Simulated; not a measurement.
# Ba4Te4K4Li2Al4O12Cl2, PBEsol: a self-consistent calculation at fixed positions

Program: an electronic-structure code (development build), plane waves with its own PAW datasets. The cell is a stack of two films. It was generated, and needn't be a real material.

## Input

Lengths are in Å, energies in eV and positions fractional. Keys for the starting density, mixing and convergence are left out.

```yaml
crystal:
  lattice:
    - [7.925775, -0.065996, 0.029021]
    - [-0.042885, 4.842201, 0.008581]
    - [0.073145, 0.033282, 19.201495]
  atoms:
    - { symbol: Ba, position: [0.751049, 0.476958, 0.069095] }
    - { symbol: Ba, position: [0.754648, 0.493615, 0.336394] }
    - { symbol: Ba, position: [0.743001, 0.982215, 0.191503] }
    - { symbol: Ba, position: [0.754282, 0.989479, 0.465191] }
    - { symbol: Te, position: [0.97635, 0.478493, 0.20108] }
    - { symbol: Te, position: [0.963924, 0.455645, 0.470492] }
    - { symbol: Te, position: [0.535003, 0.98489, 0.066907] }
    - { symbol: Te, position: [0.546382, 0.990827, 0.339341] }
    - { symbol: K, position: [0.404083, 0.490633, 0.199513] }
    - { symbol: K, position: [0.413576, 0.469006, 0.467003] }
    - { symbol: K, position: [0.082081, 0.954429, 0.0691] }
    - { symbol: K, position: [0.097105, 0.974767, 0.338969] }
    - { symbol: Li, position: [0.820385, 0.322445, 0.74528] }
    - { symbol: Li, position: [0.815998, 0.834062, 0.955333] }
    - { symbol: Al, position: [0.806131, 0.83398, 0.677562] }
    - { symbol: Al, position: [0.81613, 0.327574, 0.889303] }
    - { symbol: Al, position: [0.808956, 0.320956, 0.601596] }
    - { symbol: Al, position: [0.814198, 0.826904, 0.815489] }
    - { symbol: O, position: [0.945667, 0.509954, 0.670457] }
    - { symbol: O, position: [0.942101, 0.993156, 0.88165] }
    - { symbol: O, position: [0.940901, 0.992402, 0.604287] }
    - { symbol: O, position: [0.944192, 0.504347, 0.824691] }
    - { symbol: O, position: [0.942898, 0.984476, 0.745423] }
    - { symbol: O, position: [0.938016, 0.462983, 0.960185] }
    - { symbol: O, position: [0.667292, 0.684501, 0.742397] }
    - { symbol: O, position: [0.681259, 0.194852, 0.959896] }
    - { symbol: O, position: [0.660594, 0.152526, 0.669679] }
    - { symbol: O, position: [0.690491, 0.643683, 0.889922] }
    - { symbol: O, position: [0.682343, 0.646633, 0.606805] }
    - { symbol: O, position: [0.668929, 0.152937, 0.820673] }
    - { symbol: Cl, position: [0.309017, 0.324909, 0.746157] }
    - { symbol: Cl, position: [0.310197, 0.828143, 0.958766] }
kpoints:
  mp_grid: { grid: [3, 4, 1], shift: [0.0, 0.0, 0.0] }
magnetization:
  spin_polarized: false
scf:
  occupations: { method: fermi_dirac }
  lower_state_search: "off"
hamiltonian:
  pseudopotentials: { kind: paw }
  xc: pbesol
basis:
  ecutwfc: 420
```

## Result

- Free energy: -68472.5463 eV per cell, -2139.7671 eV per atom (its zero depends on the PAW datasets)
- Energy extrapolated to zero smearing: -68471.9511 eV per cell
- Valence electrons: 244
- k-points at the start of the run: 7
- Spin: not polarised

Electrons near each atom are the smooth valence density's integral over a sphere (radii in Å: Ba 1.40, Te 1.40, K 1.40, Li 1.40, Al 1.40, O 0.95, Cl 1.28). The spheres may overlap, only waves up to 11 Å⁻¹ are summed, and the values aren't ionic charges.

| Atom | Electrons |
|---|---|
| Ba 1 | 7.61 |
| Ba 2 | 7.66 |
| Ba 3 | 7.64 |
| Ba 4 | 7.62 |
| Te 5 | 14.35 |
| Te 6 | 14.34 |
| Te 7 | 14.21 |
| Te 8 | 14.41 |
| K 9 | 7.86 |
| K 10 | 7.81 |
| K 11 | 7.86 |
| K 12 | 7.85 |
| Li 13 | 3.97 |
| Li 14 | 3.93 |
| Al 15 | 4.15 |
| Al 16 | 4.56 |
| Al 17 | 3.13 |
| Al 18 | 4.07 |
| O 19 | 5.52 |
| O 20 | 5.59 |
| O 21 | 5.54 |
| O 22 | 5.56 |
| O 23 | 5.59 |
| O 24 | 5.53 |
| O 25 | 5.53 |
| O 26 | 5.53 |
| O 27 | 5.51 |
| O 28 | 5.57 |
| O 29 | 5.55 |
| O 30 | 5.45 |
| Cl 31 | 5.77 |
| Cl 32 | 6.02 |

Long-wave Fourier components of the smooth valence density, as its integral over the cell times exp(-iG·r), in electrons:

| h k l | d, Å | Re | Im |
|---|---|---|---|
| 0 0 1 | 19.201 | 9.90 | -9.63 |
| 0 0 2 | 9.601 | -3.23 | 6.20 |
| 1 0 0 | 7.925 | 18.7 | 73.9 |
| 1 0 1 | 7.345 | -22.1 | 13.9 |
| 1 0 -1 | 7.306 | 9.03 | -12.6 |
| 0 0 3 | 6.400 | 4.22 | -17.0 |
| 1 0 2 | 6.134 | -4.61 | -4.34 |
| 1 0 -2 | 6.089 | -1.34 | -1.84 |
| 1 0 3 | 4.998 | -24.5 | 14.8 |
| 1 0 -3 | 4.961 | -16.7 | -11.4 |
| 0 1 0 | 4.842 | 0.02 | -2.23 |
| 0 0 4 | 4.800 | 2.56 | 12.7 |
| 0 1 1 | 4.699 | 15.3 | 2.95 |
| 0 1 -1 | 4.691 | 11.0 | 7.53 |

This state isn't known to be the ground state.
